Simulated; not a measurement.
# Cr2O4, r2SCAN: a self-consistent calculation at fixed positions

Program: an electronic-structure code (development build), plane waves with its own PAW datasets. The cell is a known structure type with other elements put in, at an estimated volume. It was generated, and needn't be a real material.

## Input

Lengths are in Å, energies in eV and positions fractional. Keys for the starting density, mixing and convergence are left out.

```yaml
crystal:
  lattice:
    - [4.51371277, 0.0, 0.0]
    - [0.0, 4.51371277, 0.0]
    - [0.0, 0.0, 2.96709666]
  atoms:
    - { symbol: Cr, position: [0.0, 0.0, 0.0], spin: 2.0 }
    - { symbol: Cr, position: [0.5, 0.5, 0.5], spin: 2.0 }
    - { symbol: O, position: [0.304, 0.304, 0.0] }
    - { symbol: O, position: [0.696, 0.696, 0.0] }
    - { symbol: O, position: [0.804, 0.196, 0.5] }
    - { symbol: O, position: [0.196, 0.804, 0.5] }
kpoints:
  mp_grid: { grid: [4, 4, 6], shift: [0.0, 0.0, 0.0] }
magnetization:
  spin_polarized: true
scf:
  occupations: { method: fermi_dirac, width: 0.0131 }
hamiltonian:
  pseudopotentials: { kind: paw }
  xc: r2scan
basis:
  ecutwfc: 500
```

## Result

- Free energy: -9042.2707 eV per cell, -1507.0451 eV per atom (its zero depends on the PAW datasets)
- Energy extrapolated to zero smearing: -9042.2700 eV per cell
- Valence electrons: 52
- k-points at the start of the run: 24
- Spin: collinear
- Total spin moment of the cell: about 4.0 μB

Electrons near each atom are the smooth valence density's integral over a sphere (radii in Å: Cr 1.40, O 0.95). The spheres may overlap, only waves up to 11 Å⁻¹ are summed, and the values aren't ionic charges. The spin moments are the program's own, from other spheres that don't overlap.

| Atom | Electrons | Spin moment, μB |
|---|---|---|
| Cr 1 | 14.28 | 1.93 |
| Cr 2 | 14.28 | 1.93 |
| O 3 | 5.72 | -0.15 |
| O 4 | 5.72 | -0.15 |
| O 5 | 5.72 | -0.15 |
| O 6 | 5.72 | -0.15 |

Long-wave Fourier components of the smooth valence density, as its integral over the cell times exp(-iG·r), in electrons:

| h k l | d, Å | Re | Im |
|---|---|---|---|
| 1 1 0 | 3.192 | 21.0 | 0.00 |
| 1 -1 0 | 3.192 | 21.0 | 0.00 |
| 0 1 1 | 2.479 | 10.9 | 0.00 |
| 0 1 -1 | 2.479 | 10.9 | 0.00 |
| 1 0 1 | 2.479 | 10.9 | 0.00 |
| 1 0 -1 | 2.479 | 10.9 | 0.00 |
| 0 2 0 | 2.257 | 3.94 | 0.00 |
| 2 0 0 | 2.257 | 3.94 | 0.00 |
| 1 1 1 | 2.173 | -11.9 | 0.00 |
| 1 1 -1 | 2.173 | -11.9 | 0.00 |
| 1 -1 1 | 2.173 | 11.9 | 0.00 |
| 1 -1 -1 | 2.173 | 11.9 | 0.00 |
| 1 2 0 | 2.019 | 7.29 | 0.00 |
| 1 -2 0 | 2.019 | -7.29 | 0.00 |

This state isn't known to be the ground state.
